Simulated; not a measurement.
# LiGaNi4, a composed functional: a self-consistent calculation at fixed positions

Program: an electronic-structure code (development build), plane waves with its own PAW datasets. The cell is a known structure type with other elements put in, then strained and with its atoms displaced. It was generated, and needn't be a real material.

## Input

Lengths are in Å, energies in eV and positions fractional. Keys for the starting density, mixing and convergence are left out.

```yaml
crystal:
  lattice:
    - [-0.095473, 3.345213, 3.301387]
    - [3.205859, -0.034169, 3.240084]
    - [3.083104, 3.161154, 0.088586]
  atoms:
    - { symbol: Li, position: [0.998687, 0.025929, 0.984745] }
    - { symbol: Ga, position: [0.282309, 0.199787, 0.275138] }
    - { symbol: Ni, position: [0.602217, 0.576341, 0.615376] }
    - { symbol: Ni, position: [0.096683, 0.613434, 0.684616] }
    - { symbol: Ni, position: [0.612619, 0.63784, 0.125663] }
    - { symbol: Ni, position: [0.61397, 0.098178, 0.632187] }
kpoints:
  mp_grid: { grid: [5, 5, 5], shift: [0.0, 0.0, 0.5] }
magnetization:
  spin_polarized: false
scf:
  occupations: { method: gaussian, width: 0.0224 }
  lower_state_search: "off"
hamiltonian:
  pseudopotentials: { kind: paw }
  xc: { exchange: r2scan, correlation: pbe }
basis:
  ecutwfc: 500
```

## Result

- Free energy: -27372.5446 eV per cell, -4562.0908 eV per atom (its zero depends on the PAW datasets)
- Energy extrapolated to zero smearing: -27372.5436 eV per cell
- Valence electrons: 88
- k-points at the start of the run: 63
- Spin: not polarised

Electrons near each atom are the smooth valence density's integral over a sphere (radii in Å: Li 1.40, Ga 1.40, Ni 1.38). The spheres may overlap, only waves up to 11 Å⁻¹ are summed, and the values aren't ionic charges.

| Atom | Electrons |
|---|---|
| Li 1 | 3.14 |
| Ga 2 | 12.22 |
| Ni 3 | 18.52 |
| Ni 4 | 18.22 |
| Ni 5 | 18.58 |
| Ni 6 | 18.33 |

Long-wave Fourier components of the smooth valence density, as its integral over the cell times exp(-iG·r), in electrons:

| h k l | d, Å | Re | Im |
|---|---|---|---|
| 1 0 0 | 3.857 | -22.4 | 10.1 |
| 0 1 0 | 3.764 | -16.8 | 9.47 |
| 1 1 1 | 3.709 | -24.0 | -7.72 |
| 0 0 1 | 3.577 | -15.9 | 14.1 |
| 1 0 1 | 3.262 | -1.94 | 3.55 |
| 1 1 0 | 3.224 | -8.18 | -0.79 |
| 0 1 1 | 3.187 | -7.00 | -0.20 |
| 1 -1 0 | 2.361 | 8.21 | -3.73 |
| 2 1 1 | 2.348 | 11.2 | -5.95 |
| 1 2 1 | 2.279 | 13.2 | -12.5 |
| 1 0 -1 | 2.254 | 10.8 | -5.20 |
| 0 1 -1 | 2.241 | 7.03 | 9.22 |
| 1 1 2 | 2.206 | 9.14 | -11.2 |
| 2 0 1 | 2.023 | 17.8 | 22.6 |

This state isn't known to be the ground state.
